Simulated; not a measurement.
# In2ZnTe4, PBE: a self-consistent calculation at fixed positions

Program: an electronic-structure code (development build), plane waves with its own PAW datasets. The cell is strained, with displaced atoms. It was generated, and needn't be a real material.

## Input

Lengths are in Å, energies in eV and positions fractional. Keys for the starting density, mixing and convergence are left out.

```yaml
crystal:
  lattice:
    - [0.023195, 6.042123, -0.008648]
    - [6.038902, 0.023195, 0.00787]
    - [3.023181, 3.041304, -6.059494]
  atoms:
    - { symbol: In, position: [0.478432, 0.494682, 0.986052] }
    - { symbol: In, position: [0.771986, 0.28364, 0.474888] }
    - { symbol: Zn, position: [0.026766, 0.039889, 0.982375] }
    - { symbol: Te, position: [0.398786, 0.387366, 0.740888] }
    - { symbol: Te, position: [0.612442, 0.156333, 0.295864] }
    - { symbol: Te, position: [0.885253, 0.861138, 0.770391] }
    - { symbol: Te, position: [0.129695, 0.578318, 0.247968] }
kpoints:
  mp_grid: { grid: [4, 4, 3], shift: [0.5, 0.5, 0.5] }
magnetization:
  spin_polarized: false
scf:
  occupations: { method: fermi_dirac }
  lower_state_search: "off"
hamiltonian:
  pseudopotentials: { kind: paw }
  xc: pbe
basis:
  ecutwfc: 420
```

## Result

- Free energy: -42431.1783 eV per cell, -6061.5969 eV per atom (its zero depends on the PAW datasets)
- Energy extrapolated to zero smearing: -42431.1781 eV per cell
- Valence electrons: 102
- k-points at the start of the run: 24
- Spin: not polarised

Electrons near each atom are the smooth valence density's integral over a sphere (radii in Å: In 1.40, Zn 1.40, Te 1.40). The spheres may overlap, only waves up to 11 Å⁻¹ are summed, and the values aren't ionic charges.

| Atom | Electrons |
|---|---|
| In 1 | 11.91 |
| In 2 | 12.17 |
| Zn 3 | 11.12 |
| Te 4 | 14.43 |
| Te 5 | 14.40 |
| Te 6 | 14.17 |
| Te 7 | 14.53 |

Long-wave Fourier components of the smooth valence density, as its integral over the cell times exp(-iG·r), in electrons:

| h k l | d, Å | Re | Im |
|---|---|---|---|
| 0 0 1 | 6.059 | 7.98 | 0.78 |
| 1 0 1 | 5.413 | 2.98 | -14.6 |
| 0 1 0 | 5.410 | -8.51 | -16.5 |
| 1 0 0 | 5.401 | -0.40 | 7.14 |
| 0 1 1 | 5.399 | -5.99 | 15.9 |
| 1 1 1 | 4.288 | 7.89 | 3.12 |
| 1 -1 0 | 4.255 | 10.4 | -1.00 |
| 1 1 2 | 3.500 | 17.9 | -38.6 |
| 1 1 0 | 3.500 | 25.3 | 36.8 |
| 1 -1 1 | 3.488 | 32.0 | 46.8 |
| 1 -1 -1 | 3.476 | 26.5 | -40.9 |
| 1 0 2 | 3.362 | -6.41 | 5.78 |
| 0 1 -1 | 3.362 | 7.06 | 6.40 |
| 1 0 -1 | 3.354 | 3.42 | -11.2 |

This state isn't known to be the ground state.
